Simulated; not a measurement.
# CaOTi4, r2SCAN: a self-consistent calculation at fixed positions

Program: an electronic-structure code (development build), plane waves with its own PAW datasets. The cell is a stack of two films. It was generated, and needn't be a real material.

## Input

Lengths are in Å, energies in eV and positions fractional. Keys for the starting density, mixing and convergence are left out.

```yaml
crystal:
  lattice:
    - [3.304807, -0.044202, -0.002798]
    - [1.614123, 2.811774, 0.040016]
    - [-0.009998, 0.170888, 11.932624]
  atoms:
    - { symbol: Ca, position: [0.049563, 0.390686, 0.085381] }
    - { symbol: O, position: [0.402966, 0.576951, 0.238751] }
    - { symbol: Ti, position: [0.161413, 0.991521, 0.39942], spin: 1.0 }
    - { symbol: Ti, position: [0.412883, 0.291769, 0.569972], spin: 1.0 }
    - { symbol: Ti, position: [0.839754, 0.680228, 0.735946], spin: 1.0 }
    - { symbol: Ti, position: [0.093956, 0.973313, 0.898494], spin: 1.0 }
kpoints:
  mp_grid: { grid: [6, 6, 2], shift: [0.0, 0.0, 0.0] }
magnetization:
  spin_polarized: true
scf:
  occupations: { method: fermi_dirac }
hamiltonian:
  pseudopotentials: { kind: paw }
  xc: r2scan
basis:
  ecutwfc: 500
```

## Result

- Free energy: -12406.1104 eV per cell, -2067.6851 eV per atom (its zero depends on the PAW datasets)
- Energy extrapolated to zero smearing: -12406.0336 eV per cell
- Valence electrons: 64
- k-points at the start of the run: 40
- Spin: collinear
- Total spin moment of the cell: about 3.4 μB

Electrons near each atom are the smooth valence density's integral over a sphere (radii in Å: Ca 1.40, O 0.95, Ti 1.40). The spheres may overlap, only waves up to 11 Å⁻¹ are summed, and the values aren't ionic charges. The spin moments are the program's own, from other spheres that don't overlap.

| Atom | Electrons | Spin moment, μB |
|---|---|---|
| Ca 1 | 8.61 | -0.01 |
| O 2 | 5.51 | -0.01 |
| Ti 3 | 10.57 | 0.39 |
| Ti 4 | 10.90 | 0.81 |
| Ti 5 | 10.94 | 0.80 |
| Ti 6 | 10.89 | 0.49 |

Long-wave Fourier components of the smooth valence density, as its integral over the cell times exp(-iG·r), in electrons:

| h k l | d, Å | Re | Im |
|---|---|---|---|
| 0 0 1 | 11.929 | -2.90 | 5.72 |
| 0 0 2 | 5.964 | 0.89 | 1.86 |
| 0 0 3 | 3.976 | -1.60 | -1.60 |
| 0 0 4 | 2.982 | -4.80 | 0.39 |
| 1 0 0 | 2.888 | 8.81 | -11.8 |
| 0 1 0 | 2.832 | 0.92 | -0.22 |
| 1 1 0 | 2.821 | 0.70 | -2.27 |
| 1 0 -1 | 2.817 | 19.5 | -0.62 |
| 1 0 1 | 2.797 | 2.03 | 6.25 |
| 0 1 1 | 2.774 | -5.52 | 5.58 |
| 1 1 1 | 2.754 | -5.35 | -13.2 |
| 0 1 -1 | 2.738 | 1.50 | 1.00 |
| 1 1 -1 | 2.737 | 5.86 | 2.46 |
| 1 0 -2 | 2.615 | -4.18 | -16.9 |

This state isn't known to be the ground state.
